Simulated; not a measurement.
# S8Ba4Cd4Rb2O6C2H2, a composed functional: a self-consistent calculation at fixed positions

Program: an electronic-structure code (development build), plane waves with its own PAW datasets. The cell is a stack of two films. It was generated, and needn't be a real material.

## Input

Lengths are in Å, energies in eV and positions fractional. Keys for the starting density, mixing and convergence are left out.

```yaml
crystal:
  lattice:
    - [7.431911, 0.248225, -0.125462]
    - [0.572072, 4.064727, -0.07919]
    - [-0.330566, -0.3569, 20.482496]
  atoms:
    - { symbol: S, position: [0.200738, 0.156156, 0.044156] }
    - { symbol: S, position: [0.903749, 0.675921, 0.391098] }
    - { symbol: S, position: [0.703526, 0.160084, 0.035416] }
    - { symbol: S, position: [0.408551, 0.675886, 0.381684] }
    - { symbol: Ba, position: [0.940827, 0.668146, 0.116368] }
    - { symbol: Ba, position: [0.173545, 0.179058, 0.461111] }
    - { symbol: Ba, position: [0.445992, 0.645745, 0.659449] }
    - { symbol: Ba, position: [0.677754, 0.150777, 0.311788] }
    - { symbol: S, position: [0.043916, 0.671726, 0.577247] }
    - { symbol: S, position: [0.069368, 0.169048, 0.230339] }
    - { symbol: S, position: [0.549106, 0.669373, 0.195074] }
    - { symbol: S, position: [0.562784, 0.168753, 0.542283] }
    - { symbol: Cd, position: [0.928007, 0.174426, 0.635971] }
    - { symbol: Cd, position: [0.178516, 0.672217, 0.289788] }
    - { symbol: Cd, position: [0.434018, 0.163326, 0.137906] }
    - { symbol: Cd, position: [0.683929, 0.678468, 0.48539] }
    - { symbol: Rb, position: [0.687775, 0.636147, 0.84025] }
    - { symbol: Rb, position: [0.109165, 0.185251, 0.935134] }
    - { symbol: O, position: [0.854572, 0.777534, 0.971607] }
    - { symbol: O, position: [0.957015, 0.029429, 0.806504] }
    - { symbol: O, position: [0.598663, 0.143751, 0.947831] }
    - { symbol: O, position: [0.193771, 0.671013, 0.830383] }
    - { symbol: O, position: [0.455964, 0.213779, 0.77878] }
    - { symbol: O, position: [0.095223, 0.719843, 0.71978] }
    - { symbol: C, position: [0.475555, 0.109571, 0.718539] }
    - { symbol: C, position: [0.075986, 0.822379, 0.782528] }
    - { symbol: H, position: [0.52044, 0.322535, 0.972923] }
    - { symbol: H, position: [0.279787, 0.491943, 0.804216] }
kpoints:
  mp_grid: { grid: [3, 5, 1], shift: [0.5, 0.5, 0.0] }
magnetization:
  spin_polarized: false
scf:
  occupations: { method: fermi_dirac }
  lower_state_search: "off"
hamiltonian:
  pseudopotentials: { kind: paw }
  xc: { exchange: { rpbe: 0.19, pbe: 0.81 }, correlation: pbe }
basis:
  ecutwfc: 420
```

## Result

- Free energy: -74538.1474 eV per cell, -2662.0767 eV per atom (its zero depends on the PAW datasets)
- Energy extrapolated to zero smearing: -74537.9642 eV per cell
- Valence electrons: 232
- k-points at the start of the run: 8
- Spin: not polarised

Electrons near each atom are the smooth valence density's integral over a sphere (radii in Å: S 1.32, Ba 1.40, Cd 1.40, Rb 1.40, O 0.95, C 1.06, H 0.66). The spheres may overlap, only waves up to 11 Å⁻¹ are summed, and the values aren't ionic charges.

| Atom | Electrons |
|---|---|
| S 1 | 5.40 |
| S 2 | 5.37 |
| S 3 | 5.18 |
| S 4 | 5.37 |
| Ba 5 | 7.38 |
| Ba 6 | 7.38 |
| Ba 7 | 7.55 |
| Ba 8 | 7.39 |
| S 9 | 5.33 |
| S 10 | 5.34 |
| S 11 | 5.35 |
| S 12 | 5.35 |
| Cd 13 | 18.61 |
| Cd 14 | 18.74 |
| Cd 15 | 18.75 |
| Cd 16 | 18.73 |
| Rb 17 | 7.46 |
| Rb 18 | 7.67 |
| O 19 | 5.38 |
| O 20 | 6.02 |
| O 21 | 5.70 |
| O 22 | 5.96 |
| O 23 | 5.83 |
| O 24 | 5.82 |
| C 25 | 4.33 |
| C 26 | 5.73 |
| H 27 | 1.02 |
| H 28 | 0.92 |

Long-wave Fourier components of the smooth valence density, as its integral over the cell times exp(-iG·r), in electrons:

| h k l | d, Å | Re | Im |
|---|---|---|---|
| 0 0 1 | 20.465 | -11.0 | -3.34 |
| 0 0 2 | 10.233 | -8.07 | -9.72 |
| 1 0 0 | 7.323 | 7.62 | -0.23 |
| 1 0 -1 | 6.955 | 7.59 | -25.8 |
| 1 0 1 | 6.836 | -18.6 | 4.21 |
| 0 0 3 | 6.822 | -5.36 | -0.70 |
| 1 0 -2 | 6.034 | -7.26 | 27.6 |
| 1 0 2 | 5.880 | -4.81 | 37.9 |
| 0 0 4 | 5.116 | -0.30 | -2.08 |
| 1 0 -3 | 5.061 | 29.3 | -24.5 |
| 1 0 3 | 4.925 | 24.1 | 11.2 |
| 1 0 -4 | 4.249 | 6.60 | 12.8 |
| 1 0 4 | 4.141 | -10.7 | -10.6 |
| 0 0 5 | 4.093 | -12.7 | -4.46 |

This state isn't known to be the ground state.
